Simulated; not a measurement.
# BBa3O, PBE: a self-consistent calculation at fixed positions

Program: an electronic-structure code (development build), plane waves with its own PAW datasets. The cell is a known structure type with other elements put in, then strained and with its atoms displaced. It was generated, and needn't be a real material.

## Input

Lengths are in Å, energies in eV and positions fractional. Keys for the starting density, mixing and convergence are left out.

```yaml
crystal:
  lattice:
    - [5.178819, -0.002659, 0.003662]
    - [-0.002659, 5.17563, 0.001153]
    - [0.003662, 0.001153, 5.160551]
  atoms:
    - { symbol: B, position: [0.48069, 0.492748, 0.506968] }
    - { symbol: Ba, position: [0.49615, 0.028717, 0.004389] }
    - { symbol: Ba, position: [0.97986, 0.485013, 0.988164] }
    - { symbol: Ba, position: [0.998734, 0.98463, 0.487204] }
    - { symbol: O, position: [0.997687, 0.000488, 0.013187] }
kpoints:
  mp_grid: { grid: [4, 4, 4], shift: [0.5, 0.5, 0.0] }
magnetization:
  spin_polarized: false
scf:
  occupations: { method: gaussian, width: 0.0413 }
  lower_state_search: "off"
hamiltonian:
  pseudopotentials: { kind: paw }
  xc: pbe
basis:
  ecutwfc: 420
```

## Result

- Free energy: -18571.6310 eV per cell, -3714.3262 eV per atom (its zero depends on the PAW datasets)
- Energy extrapolated to zero smearing: -18571.6272 eV per cell
- Valence electrons: 39
- k-points at the start of the run: 32
- Spin: not polarised

Electrons near each atom are the smooth valence density's integral over a sphere (radii in Å: B 1.15, Ba 1.40, O 0.95). The spheres may overlap, only waves up to 11 Å⁻¹ are summed, and the values aren't ionic charges.

| Atom | Electrons |
|---|---|
| B 1 | 2.10 |
| Ba 2 | 7.45 |
| Ba 3 | 7.45 |
| Ba 4 | 7.46 |
| O 5 | 5.70 |

Long-wave Fourier components of the smooth valence density, as its integral over the cell times exp(-iG·r), in electrons:

| h k l | d, Å | Re | Im |
|---|---|---|---|
| 1 0 0 | 5.179 | 9.66 | 0.51 |
| 0 1 0 | 5.176 | 9.57 | -1.32 |
| 0 0 1 | 5.160 | 9.63 | -0.59 |
| 1 -1 0 | 3.663 | 2.31 | -1.27 |
| 1 1 0 | 3.659 | 2.36 | 0.54 |
| 1 0 1 | 3.658 | 2.14 | 0.31 |
| 0 1 1 | 3.655 | 2.26 | -2.99 |
| 0 1 -1 | 3.654 | 2.16 | -0.30 |
| 1 0 -1 | 3.653 | 2.20 | 1.14 |
| 1 -1 1 | 2.988 | -6.73 | -1.26 |
| 1 1 1 | 2.987 | -6.53 | -1.48 |
| 1 -1 -1 | 2.986 | -6.66 | 0.25 |
| 1 1 -1 | 2.983 | -6.68 | 0.02 |
| 2 0 0 | 2.589 | 12.4 | 1.11 |

This state isn't known to be the ground state.
